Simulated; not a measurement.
# Au2Sm2Sb2, PBE: a self-consistent calculation at fixed positions

Program: an electronic-structure code (development build), plane waves with its own PAW datasets. The cell is a known structure type with other elements put in, at an estimated volume. It was generated, and needn't be a real material.

## Input

Lengths are in Å, energies in eV and positions fractional. Keys for the starting density, mixing and convergence are left out.

```yaml
crystal:
  lattice:
    - [2.2853312, 3.95830896, 0.0]
    - [-2.2853312, 3.95830896, 0.0]
    - [0.0, 0.0, 8.50738131]
  atoms:
    - { symbol: Au, position: [0.0, 0.0, 0.0] }
    - { symbol: Au, position: [0.0, 0.0, 0.5] }
    - { symbol: Sm, position: [0.3333, 0.3334, 0.25], spin: 5, spin_axis: [0.0, 0.0, 1.0] }
    - { symbol: Sm, position: [0.6666, 0.6667, 0.75], spin: -5, spin_axis: [0.0, 0.0, 1.0] }
    - { symbol: Sb, position: [0.3333, 0.3334, 0.75] }
    - { symbol: Sb, position: [0.6666, 0.6667, 0.25] }
kpoints:
  mp_grid: { grid: [5, 5, 2], shift: [0.0, 0.0, 0.0] }
magnetization:
  noncollinear: true
  spin_orbit: false
scf:
  occupations: { method: fermi_dirac, width: 0.0199 }
hamiltonian:
  pseudopotentials: { kind: paw }
  xc: pbe
basis:
  ecutwfc: 420
```

## Result

- Free energy: -55755.1763 eV per cell, -9292.5294 eV per atom (its zero depends on the PAW datasets)
- Energy extrapolated to zero smearing: -55755.1618 eV per cell
- Valence electrons: 100
- k-points at the start of the run: 18
- Spin: spinor wavefunctions
- Total spin moment of the cell: about (0.0, 0.0, 0.0) μB

Electrons near each atom are the smooth valence density's integral over a sphere (radii in Å: Au 1.40, Sm 1.40, Sb 1.40). The spheres may overlap, only waves up to 11 Å⁻¹ are summed, and the values aren't ionic charges. The spin moments are the program's own, under a smooth weight round each atom that overlaps its neighbours', so an atom can show some of a neighbour's spin and they needn't add up to the total.

| Atom | Electrons | Spin moment (x, y, z), μB |
|---|---|---|
| Au 1 | 17.71 | 0.00, 0.00, 0.00 |
| Au 2 | 17.71 | 0.00, 0.00, 0.00 |
| Sm 3 | 14.07 | 0.00, 0.00, 5.19 |
| Sm 4 | 14.07 | 0.00, 0.00, -5.19 |
| Sb 5 | 13.42 | 0.00, 0.00, -0.01 |
| Sb 6 | 13.42 | 0.00, 0.00, 0.01 |

Long-wave Fourier components of the smooth valence density, as the integral over the cell of the density times exp(-iG·r), in electrons:

| h k l | d, Å | Re | Im |
|---|---|---|---|
| 0 0 2 | 4.254 | -15.9 | 0.00 |
| 0 1 0 | 3.958 | 6.92 | 0.01 |
| 1 0 0 | 3.958 | 6.92 | -0.01 |
| 1 1 0 | 3.958 | 6.93 | 0.00 |
| 0 1 1 | 3.589 | 0.08 | 0.00 |
| 0 1 -1 | 3.589 | -0.08 | 0.00 |
| 1 0 1 | 3.589 | 0.08 | 0.00 |
| 1 0 -1 | 3.589 | -0.08 | 0.00 |
| 1 1 1 | 3.589 | -0.08 | 0.00 |
| 1 1 -1 | 3.589 | 0.08 | 0.00 |
| 0 1 2 | 2.898 | 39.8 | -0.01 |
| 0 1 -2 | 2.898 | 39.8 | -0.01 |
| 1 0 2 | 2.898 | 39.8 | 0.01 |
| 1 0 -2 | 2.898 | 39.8 | 0.01 |

This state isn't known to be the ground state. An open f shell has many self-consistent states, and a run often ends in a higher one.
